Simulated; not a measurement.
# Ce3Tl, a composed functional: a self-consistent calculation at fixed positions

Program: an electronic-structure code (development build), plane waves with its own PAW datasets. The cell matches entry 1524611 of the Crystallography Open Database, at 1.020 times its volume per atom.

## Input

Lengths are in Å, energies in eV and positions fractional. Keys for the starting density, mixing and convergence are left out.

```yaml
crystal:
  lattice:
    - [5.04449, 0.0, 0.0]
    - [0.0, 5.04449, 0.0]
    - [0.0, 0.0, 5.04449]
  atoms:
    - { symbol: Ce, position: [0.0, 0.5, 0.5] }
    - { symbol: Ce, position: [0.5, 0.0, 0.5] }
    - { symbol: Ce, position: [0.5, 0.5, 0.0] }
    - { symbol: Tl, position: [0.0, 0.0, 0.0] }
kpoints:
  mp_grid: { grid: [4, 4, 4], shift: [0.0, 0.0, 0.0] }
magnetization:
  spin_polarized: false
scf:
  occupations: { method: fermi_dirac }
  lower_state_search: standard
hamiltonian:
  pseudopotentials: { kind: paw }
  xc: { exchange: r2scan, correlation: pbesol }
basis:
  ecutwfc: 500
```

## Result

- Free energy: -31272.9341 eV per cell, -7818.2335 eV per atom (its zero depends on the PAW datasets)
- Energy extrapolated to zero smearing: -31272.6808 eV per cell
- Valence electrons: 49
- k-points at the start of the run: 10
- Spin: not polarised

Electrons near each atom are the smooth valence density's integral over a sphere (radii in Å: Ce 1.40, Tl 1.40). The spheres may overlap, only waves up to 11 Å⁻¹ are summed, and the values aren't ionic charges.

| Atom | Electrons |
|---|---|
| Ce 1 | 9.35 |
| Ce 2 | 9.35 |
| Ce 3 | 9.35 |
| Tl 4 | 11.37 |

Long-wave Fourier components of the smooth valence density, as its integral over the cell times exp(-iG·r), in electrons:

| h k l | d, Å | Re | Im |
|---|---|---|---|
| 0 0 1 | 5.045 | 2.01 | 0.00 |
| 0 1 0 | 5.045 | 2.01 | 0.00 |
| 1 0 0 | 5.045 | 2.01 | 0.00 |
| 0 1 1 | 3.567 | 2.47 | 0.00 |
| 0 1 -1 | 3.567 | 2.47 | 0.00 |
| 1 0 1 | 3.567 | 2.47 | 0.00 |
| 1 0 -1 | 3.567 | 2.47 | 0.00 |
| 1 1 0 | 3.567 | 2.47 | 0.00 |
| 1 -1 0 | 3.567 | 2.47 | 0.00 |
| 1 1 1 | 2.912 | 19.4 | 0.00 |
| 1 1 -1 | 2.912 | 19.4 | 0.00 |
| 1 -1 1 | 2.912 | 19.4 | 0.00 |
| 1 -1 -1 | 2.912 | 19.4 | 0.00 |
| 0 0 2 | 2.522 | 15.1 | 0.00 |

This state isn't known to be the ground state.
